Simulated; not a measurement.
# CdCuCr4O8, PBE: a self-consistent calculation at fixed positions

Program: an electronic-structure code (development build), plane waves with its own PAW datasets. The cell is a crystal's, with a point defect. It was generated, and needn't be a real material.

## Input

Lengths are in Å, energies in eV and positions fractional. Keys for the starting density, mixing and convergence are left out.

```yaml
crystal:
  lattice:
    - [-0.10804, 4.231263, 4.251535]
    - [3.997965, 0.068025, 4.07547]
    - [4.116949, 4.174181, -0.050958]
  atoms:
    - { symbol: Cd, position: [0.974021, 0.017685, 0.009805] }
    - { symbol: Cu, position: [0.250084, 0.247694, 0.252986] }
    - { symbol: Cr, position: [0.616257, 0.641451, 0.626773] }
    - { symbol: Cr, position: [0.155177, 0.626422, 0.612353] }
    - { symbol: Cr, position: [0.635358, 0.621449, 0.118805] }
    - { symbol: Cr, position: [0.609504, 0.143223, 0.642504] }
    - { symbol: O, position: [0.392193, 0.383192, 0.398179] }
    - { symbol: O, position: [0.408238, 0.833919, 0.895865] }
    - { symbol: O, position: [0.372516, 0.369022, 0.85445] }
    - { symbol: O, position: [0.850785, 0.384334, 0.87339] }
    - { symbol: O, position: [0.864527, 0.387912, 0.369544] }
    - { symbol: O, position: [0.861681, 0.871032, 0.867688] }
    - { symbol: O, position: [0.402292, 0.827873, 0.412741] }
    - { symbol: O, position: [0.849291, 0.86157, 0.422006] }
kpoints:
  mp_grid: { grid: [4, 4, 4], shift: [0.0, 0.0, 0.5] }
magnetization:
  spin_polarized: false
scf:
  occupations: { method: fermi_dirac }
  lower_state_search: "off"
hamiltonian:
  pseudopotentials: { kind: paw }
  xc: pbe
basis:
  ecutwfc: 420
```

## Result

- Free energy: -32925.9539 eV per cell, -2351.8538 eV per atom (its zero depends on the PAW datasets)
- Energy extrapolated to zero smearing: -32925.6598 eV per cell
- Valence electrons: 143
- k-points at the start of the run: 32
- Spin: not polarised

Electrons near each atom are the smooth valence density's integral over a sphere (radii in Å: Cd 1.40, Cu 1.40, Cr 1.40, O 0.95). The spheres may overlap, only waves up to 11 Å⁻¹ are summed, and the values aren't ionic charges.

| Atom | Electrons |
|---|---|
| Cd 1 | 20.01 |
| Cu 2 | 19.06 |
| Cr 3 | 14.51 |
| Cr 4 | 14.17 |
| Cr 5 | 14.19 |
| Cr 6 | 14.32 |
| O 7 | 5.75 |
| O 8 | 5.75 |
| O 9 | 5.77 |
| O 10 | 5.91 |
| O 11 | 5.68 |
| O 12 | 5.79 |
| O 13 | 5.80 |
| O 14 | 5.75 |

Long-wave Fourier components of the smooth valence density, as its integral over the cell times exp(-iG·r), in electrons:

| h k l | d, Å | Re | Im |
|---|---|---|---|
| 1 0 0 | 4.929 | -5.71 | 3.81 |
| 0 0 1 | 4.841 | -1.65 | 2.01 |
| 1 1 1 | 4.761 | -3.24 | -0.14 |
| 0 1 0 | 4.659 | -3.07 | 0.23 |
| 1 1 0 | 4.183 | 1.02 | 0.22 |
| 1 0 1 | 4.167 | 2.08 | 1.56 |
| 0 1 1 | 4.107 | 0.71 | -2.77 |
| 1 0 -1 | 3.014 | 28.3 | 9.29 |
| 2 1 1 | 2.998 | 28.4 | 6.85 |
| 1 1 2 | 2.931 | 27.9 | -4.02 |
| 1 -1 0 | 2.920 | 28.3 | 6.37 |
| 0 1 -1 | 2.909 | 28.0 | -3.28 |
| 1 2 1 | 2.853 | 27.6 | 2.56 |
| 2 1 0 | 2.577 | 25.6 | 23.2 |

This state isn't known to be the ground state.
